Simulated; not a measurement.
# GeBaAg2S4, r2SCAN: a self-consistent calculation at fixed positions

Program: an electronic-structure code (development build), plane waves with its own PAW datasets. The cell is a known structure type with other elements put in, at an estimated volume. It was generated, and needn't be a real material.

## Input

Lengths are in Å, energies in eV and positions fractional. Keys for the starting density, mixing and convergence are left out.

```yaml
crystal:
  lattice:
    - [-3.446115, 3.546208, 4.029582]
    - [3.446115, -3.546208, 4.029582]
    - [3.446115, 3.546208, -4.029582]
  atoms:
    - { symbol: Ge, position: [0.5, 0.5, 0.0] }
    - { symbol: Ba, position: [0.0, 0.0, 0.0] }
    - { symbol: Ag, position: [0.7092, 0.2092, 0.5] }
    - { symbol: Ag, position: [0.2908, 0.7908, 0.5] }
    - { symbol: S, position: [0.85125, 0.85325, 0.384] }
    - { symbol: S, position: [0.46925, 0.46725, 0.616] }
    - { symbol: S, position: [0.14875, 0.53275, 0.002] }
    - { symbol: S, position: [0.53075, 0.14675, 0.998] }
kpoints:
  mp_grid: { grid: [4, 4, 4], shift: [0.0, 0.0, 0.0] }
magnetization:
  spin_polarized: false
scf:
  occupations: { method: fermi_dirac, width: 0.0215 }
  lower_state_search: "off"
hamiltonian:
  pseudopotentials: { kind: paw }
  xc: r2scan
basis:
  ecutwfc: 500
```

## Result

- Free energy: -29105.8294 eV per cell, -3638.2287 eV per atom (its zero depends on the PAW datasets)
- Energy extrapolated to zero smearing: -29105.8294 eV per cell
- Valence electrons: 86
- k-points at the start of the run: 18
- Spin: not polarised

Electrons near each atom are the smooth valence density's integral over a sphere (radii in Å: Ge 1.40, Ba 1.40, Ag 1.40, S 1.32). The spheres may overlap, only waves up to 11 Å⁻¹ are summed, and the values aren't ionic charges.

| Atom | Electrons |
|---|---|
| Ge 1 | 13.10 |
| Ba 2 | 7.32 |
| Ag 3 | 17.98 |
| Ag 4 | 17.98 |
| S 5 | 5.34 |
| S 6 | 5.34 |
| S 7 | 5.34 |
| S 8 | 5.34 |

Long-wave Fourier components of the smooth valence density, as the integral over the cell of the density times exp(-iG·r), in electrons:

| h k l | d, Å | Re | Im |
|---|---|---|---|
| 0 1 -1 | 5.324 | -17.3 | 0.00 |
| 1 0 0 | 5.324 | -17.3 | 0.00 |
| 0 1 0 | 5.238 | -0.52 | 0.00 |
| 1 0 -1 | 5.238 | -0.52 | 0.00 |
| 0 0 1 | 4.943 | -11.9 | 0.00 |
| 1 -1 0 | 4.943 | -11.9 | 0.00 |
| 1 1 -1 | 4.030 | -16.5 | 0.00 |
| 1 -1 1 | 3.546 | 33.0 | 0.00 |
| 1 -1 -1 | 3.446 | 32.3 | 0.00 |
| 1 1 0 | 3.123 | 35.4 | 8.90 |
| 1 1 -2 | 3.123 | 35.4 | 8.90 |
| 0 2 -1 | 3.123 | 35.4 | -8.90 |
| 2 0 -1 | 3.123 | 35.4 | -8.90 |
| 0 1 -2 | 2.937 | 1.59 | -5.54 |

This state isn't known to be the ground state.
